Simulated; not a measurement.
# Y4Na4O8, PBE: a self-consistent calculation at fixed positions

Program: an electronic-structure code (development build), plane waves with its own PAW datasets. The cell is strained, with displaced atoms. It was generated, and needn't be a real material.

## Input

Lengths are in Å, energies in eV and positions fractional. Keys for the starting density, mixing and convergence are left out.

```yaml
crystal:
  lattice:
    - [-0.269578, 6.671507, 3.253703]
    - [4.732508, -0.094915, 3.141227]
    - [4.910786, -0.178618, -3.207097]
  atoms:
    - { symbol: "Y", position: [0.614819, 0.693388, 0.087546] }
    - { symbol: "Y", position: [0.384884, 0.310737, 0.948283] }
    - { symbol: Na, position: [0.146101, 0.447268, 0.306102] }
    - { symbol: Na, position: [0.876854, 0.566887, 0.690957] }
    - { symbol: "Y", position: [0.095838, 0.964898, 0.788161] }
    - { symbol: "Y", position: [0.899821, 0.057574, 0.180904] }
    - { symbol: O, position: [0.616652, 0.949086, 0.27493] }
    - { symbol: O, position: [0.633324, 0.429402, 0.857553] }
    - { symbol: O, position: [0.382858, 0.067917, 0.72947] }
    - { symbol: O, position: [0.366846, 0.556766, 0.147476] }
    - { symbol: Na, position: [0.637513, 0.176633, 0.571978] }
    - { symbol: Na, position: [0.367166, 0.829003, 0.433587] }
    - { symbol: O, position: [0.126927, 0.153271, 0.043676] }
    - { symbol: O, position: [0.113679, 0.734213, 0.575613] }
    - { symbol: O, position: [0.875271, 0.833, 0.927617] }
    - { symbol: O, position: [0.868743, 0.319693, 0.410966] }
kpoints:
  mp_grid: { grid: [3, 4, 4], shift: [0.5, 0.5, 0.5] }
magnetization:
  spin_polarized: false
scf:
  occupations: { method: fermi_dirac }
  lower_state_search: "off"
hamiltonian:
  pseudopotentials: { kind: paw }
  xc: pbe
basis:
  ecutwfc: 420
```

## Result

- Free energy: -25902.7609 eV per cell, -1618.9226 eV per atom (its zero depends on the PAW datasets)
- Energy extrapolated to zero smearing: -25902.7609 eV per cell
- Valence electrons: 128
- k-points at the start of the run: 24
- Spin: not polarised

Electrons near each atom are the smooth valence density's integral over a sphere (radii in Å: Y 1.40, Na 1.40, O 0.95). The spheres may overlap, only waves up to 11 Å⁻¹ are summed, and the values aren't ionic charges.

| Atom | Electrons |
|---|---|
| Y 1 | 9.27 |
| Y 2 | 9.31 |
| Na 3 | 8.54 |
| Na 4 | 8.55 |
| Y 5 | 9.36 |
| Y 6 | 9.26 |
| O 7 | 5.76 |
| O 8 | 5.71 |
| O 9 | 5.72 |
| O 10 | 5.75 |
| Na 11 | 8.61 |
| Na 12 | 8.54 |
| O 13 | 5.77 |
| O 14 | 5.76 |
| O 15 | 5.72 |
| O 16 | 5.74 |

Long-wave Fourier components of the smooth valence density, as the integral over the cell of the density times exp(-iG·r), in electrons:

| h k l | d, Å | Re | Im |
|---|---|---|---|
| 1 0 0 | 6.620 | 1.30 | -0.03 |
| 1 0 -1 | 5.077 | -3.15 | -3.13 |
| 0 0 1 | 4.900 | 5.80 | -0.37 |
| 0 1 0 | 4.871 | 5.27 | -0.71 |
| 1 1 0 | 4.838 | 3.82 | 0.94 |
| 0 1 1 | 4.814 | 0.02 | 0.36 |
| 1 -1 -1 | 3.999 | 0.66 | 1.06 |
| 1 1 1 | 3.796 | -1.29 | 0.70 |
| 2 0 -1 | 3.502 | 5.71 | -1.30 |
| 1 -1 0 | 3.386 | -0.17 | -1.98 |
| 2 1 0 | 3.353 | 3.62 | -0.30 |
| 1 0 1 | 3.331 | -5.23 | 2.41 |
| 2 0 0 | 3.310 | 2.20 | 0.44 |
| 1 1 -1 | 3.173 | 2.01 | 0.36 |

This state isn't known to be the ground state.
